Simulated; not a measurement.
# B2YNa3, a composed functional: a self-consistent calculation at fixed positions

Program: an electronic-structure code (development build), plane waves with its own PAW datasets. The cell is a known structure type with other elements put in, at an estimated volume. It was generated, and needn't be a real material.

## Input

Lengths are in Å, energies in eV and positions fractional. Keys for the starting density, mixing and convergence are left out.

```yaml
crystal:
  lattice:
    - [5.698342, 0.0, 0.0]
    - [-2.849171, 4.934913, 0.0]
    - [0.0, 0.0, 3.439611]
  atoms:
    - { symbol: B, position: [0.3333, 0.6667, 0.0] }
    - { symbol: B, position: [0.6666, 0.3333, 0.0] }
    - { symbol: "Y", position: [0.0, 0.0, 0.0] }
    - { symbol: Na, position: [0.5, 0.0, 0.5] }
    - { symbol: Na, position: [0.5, 0.5, 0.5] }
    - { symbol: Na, position: [0.0, 0.5, 0.5] }
kpoints:
  mp_grid: { grid: [4, 4, 5], shift: [0.0, 0.0, 0.5] }
magnetization:
  spin_polarized: false
scf:
  occupations: { method: fermi_dirac, width: 0.1465 }
  lower_state_search: "off"
hamiltonian:
  pseudopotentials: { kind: paw }
  xc: { exchange: { rpbe: 0.73, slater: 0.27 }, correlation: pbe }
basis:
  ecutwfc: 420
```

## Result

- Free energy: -8553.2431 eV per cell, -1425.5405 eV per atom (its zero depends on the PAW datasets)
- Energy extrapolated to zero smearing: -8553.0682 eV per cell
- Valence electrons: 44
- k-points at the start of the run: 21
- Spin: not polarised

Electrons near each atom are the smooth valence density's integral over a sphere (radii in Å: B 1.15, Y 1.40, Na 1.40). The spheres may overlap, only waves up to 11 Å⁻¹ are summed, and the values aren't ionic charges.

| Atom | Electrons |
|---|---|
| B 1 | 2.35 |
| B 2 | 2.35 |
| Y 3 | 8.84 |
| Na 4 | 8.79 |
| Na 5 | 8.79 |
| Na 6 | 8.79 |

Long-wave Fourier components of the smooth valence density, as its integral over the cell times exp(-iG·r), in electrons:

| h k l | d, Å | Re | Im |
|---|---|---|---|
| 0 1 0 | 4.935 | -2.22 | 0.00 |
| 1 0 0 | 4.935 | -2.22 | 0.00 |
| 1 -1 0 | 4.935 | -2.22 | 0.00 |
| 0 0 1 | 3.440 | -11.7 | 0.00 |
| 1 1 0 | 2.849 | 0.80 | 0.00 |
| 1 -2 0 | 2.849 | 0.80 | 0.00 |
| 2 -1 0 | 2.849 | 0.80 | 0.00 |
| 0 1 1 | 2.822 | 10.1 | 0.00 |
| 0 1 -1 | 2.822 | 10.1 | 0.00 |
| 1 0 1 | 2.822 | 10.1 | 0.00 |
| 1 0 -1 | 2.822 | 10.1 | 0.00 |
| 1 -1 1 | 2.822 | 10.1 | 0.00 |
| 1 -1 -1 | 2.822 | 10.1 | 0.00 |
| 0 2 0 | 2.467 | 21.5 | 0.00 |

This state isn't known to be the ground state.
